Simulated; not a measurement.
# Ag2S4I2, PBE: a self-consistent calculation at fixed positions

Program: an electronic-structure code (development build), plane waves with its own PAW datasets. The cell is a known structure type with other elements put in, then strained and with its atoms displaced. It was generated, and needn't be a real material.

## Input

Lengths are in Å, energies in eV and positions fractional. Keys for the starting density, mixing and convergence are left out.

```yaml
crystal:
  lattice:
    - [-0.100463, 6.401615, 0.064594]
    - [6.317108, -0.100463, 0.019812]
    - [3.090296, 3.091802, -5.572024]
  atoms:
    - { symbol: Ag, position: [0.980891, 0.967983, 0.011834] }
    - { symbol: Ag, position: [0.746426, 0.236272, 0.486159] }
    - { symbol: S, position: [0.393703, 0.422626, 0.76338] }
    - { symbol: S, position: [0.560012, 0.112421, 0.251528] }
    - { symbol: S, position: [0.858679, 0.812825, 0.756581] }
    - { symbol: S, position: [0.150951, 0.612239, 0.286569] }
    - { symbol: I, position: [0.516222, 0.501533, 0.997534] }
    - { symbol: I, position: [0.207972, 0.716204, 0.510724] }
kpoints:
  mp_grid: { grid: [3, 3, 3], shift: [0.0, 0.0, 0.5] }
magnetization:
  spin_polarized: false
scf:
  occupations: { method: fermi_dirac }
  lower_state_search: "off"
hamiltonian:
  pseudopotentials: { kind: paw }
  xc: pbe
basis:
  ecutwfc: 420
```

## Result

- Free energy: -33807.3781 eV per cell, -4225.9223 eV per atom (its zero depends on the PAW datasets)
- Energy extrapolated to zero smearing: -33807.3397 eV per cell
- Valence electrons: 96
- k-points at the start of the run: 14
- Spin: not polarised

Electrons near each atom are the smooth valence density's integral over a sphere (radii in Å: Ag 1.40, S 1.32, I 1.40). The spheres may overlap, only waves up to 11 Å⁻¹ are summed, and the values aren't ionic charges.

| Atom | Electrons |
|---|---|
| Ag 1 | 17.79 |
| Ag 2 | 17.81 |
| S 3 | 5.31 |
| S 4 | 5.25 |
| S 5 | 5.44 |
| S 6 | 5.56 |
| I 7 | 15.26 |
| I 8 | 15.37 |

Long-wave Fourier components of the smooth valence density, as its integral over the cell times exp(-iG·r), in electrons:

| h k l | d, Å | Re | Im |
|---|---|---|---|
| 0 0 1 | 5.613 | -0.50 | -1.42 |
| 1 0 0 | 5.609 | 3.37 | 5.11 |
| 0 1 0 | 5.520 | -1.67 | 2.77 |
| 1 0 1 | 5.510 | -1.86 | 1.03 |
| 0 1 1 | 5.488 | -0.11 | 1.26 |
| 1 -1 0 | 4.567 | -0.01 | -2.93 |
| 1 1 1 | 4.425 | 1.06 | -4.78 |
| 1 -1 -1 | 3.560 | 51.7 | -15.0 |
| 1 -1 1 | 3.526 | 51.5 | 9.57 |
| 1 1 0 | 3.508 | 46.7 | 21.9 |
| 1 1 2 | 3.443 | 47.6 | -2.24 |
| 1 0 -1 | 3.260 | -0.54 | 0.41 |
| 0 1 -1 | 3.229 | 6.92 | 8.13 |
| 0 1 2 | 3.210 | 5.74 | -4.23 |

This state isn't known to be the ground state.
